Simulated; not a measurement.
# Ca2Mo2O8, PBEsol: a self-consistent calculation at fixed positions

Program: an electronic-structure code (development build), plane waves with its own PAW datasets. The cell is strained, with displaced atoms. It was generated, and needn't be a real material.

## Input

Lengths are in Å, energies in eV and positions fractional. Keys for the starting density, mixing and convergence are left out.

```yaml
crystal:
  lattice:
    - [-2.57356921, 5.60850335, 2.66849829]
    - [2.46313417, -5.58776712, 2.60006908]
    - [2.51151981, 5.55875891, -2.62581748]
  atoms:
    - { symbol: Ca, position: [0.61241933, 0.25297675, 0.86389818], spin: 0.0 }
    - { symbol: Ca, position: [0.39112774, 0.75323548, 0.13999674], spin: 0.0 }
    - { symbol: Mo, position: [0.13503591, 0.25197744, 0.36620089], spin: 2.0 }
    - { symbol: Mo, position: [0.86725679, 0.74105457, 0.62414899], spin: 2.0 }
    - { symbol: O, position: [0.17915684, 0.13531668, 0.8812025], spin: 0.0 }
    - { symbol: O, position: [0.74882374, 0.36637633, 0.54174933], spin: 0.0 }
    - { symbol: O, position: [0.83198443, 0.88375709, 0.12220132], spin: 0.0 }
    - { symbol: O, position: [0.25402025, 0.61718987, 0.45010058], spin: 0.0 }
    - { symbol: O, position: [0.02639718, 0.32985518, 0.71434856], spin: 0.0 }
    - { symbol: O, position: [0.39883583, 0.18261044, 0.22945216], spin: 0.0 }
    - { symbol: O, position: [0.96986169, 0.67852549, 0.2785821], spin: 0.0 }
    - { symbol: O, position: [0.60760999, 0.84010924, 0.78393347], spin: 0.0 }
kpoints:
  mp_grid: { grid: [4, 5, 4], shift: [0.5, 0.0, 0.0] }
magnetization:
  spin_polarized: true
scf:
  occupations: { method: fermi_dirac, width: 0.0149 }
hamiltonian:
  pseudopotentials: { kind: paw }
  xc: pbesol
basis:
  ecutwfc: 420
```

## Result

- Free energy: -17876.9696 eV per cell, -1489.7475 eV per atom (its zero depends on the PAW datasets)
- Energy extrapolated to zero smearing: -17876.9696 eV per cell
- Valence electrons: 96
- k-points at the start of the run: 40
- Spin: collinear, with every site's spin moment under 0.01 μB

Electrons near each atom are the smooth valence density's integral over a sphere (radii in Å: Ca 1.40, Mo 1.40, O 0.95). The spheres may overlap, only waves up to 11 Å⁻¹ are summed, and the values aren't ionic charges.

| Atom | Electrons |
|---|---|
| Ca 1 | 8.58 |
| Ca 2 | 8.57 |
| Mo 3 | 14.89 |
| Mo 4 | 14.20 |
| O 5 | 5.81 |
| O 6 | 5.89 |
| O 7 | 5.89 |
| O 8 | 5.99 |
| O 9 | 5.65 |
| O 10 | 5.69 |
| O 11 | 5.63 |
| O 12 | 5.63 |

Long-wave Fourier components of the smooth valence density, as its integral over the cell times exp(-iG·r), in electrons:

| h k l | d, Å | Re | Im |
|---|---|---|---|
| 1 -1 1 | 5.583 | 1.94 | -0.92 |
| 1 0 0 | 4.778 | 9.37 | 0.15 |
| 0 1 -1 | 4.750 | 11.4 | 0.21 |
| 1 -1 0 | 4.562 | 6.60 | 0.20 |
| 0 0 1 | 4.524 | -7.24 | -0.99 |
| 1 0 -1 | 3.664 | 2.50 | 0.05 |
| 0 1 0 | 3.570 | -0.42 | -1.05 |
| 2 -1 0 | 3.083 | 27.1 | -1.29 |
| 2 -1 1 | 3.051 | -6.44 | -0.65 |
| 0 1 -2 | 3.045 | -28.7 | 0.28 |
| 1 -2 2 | 3.029 | -6.04 | -0.77 |
| 1 -2 1 | 3.012 | 26.4 | 1.35 |
| 1 0 1 | 3.004 | -26.9 | -0.08 |
| 2 -2 1 | 2.996 | 9.36 | 0.59 |

This state isn't known to be the ground state.
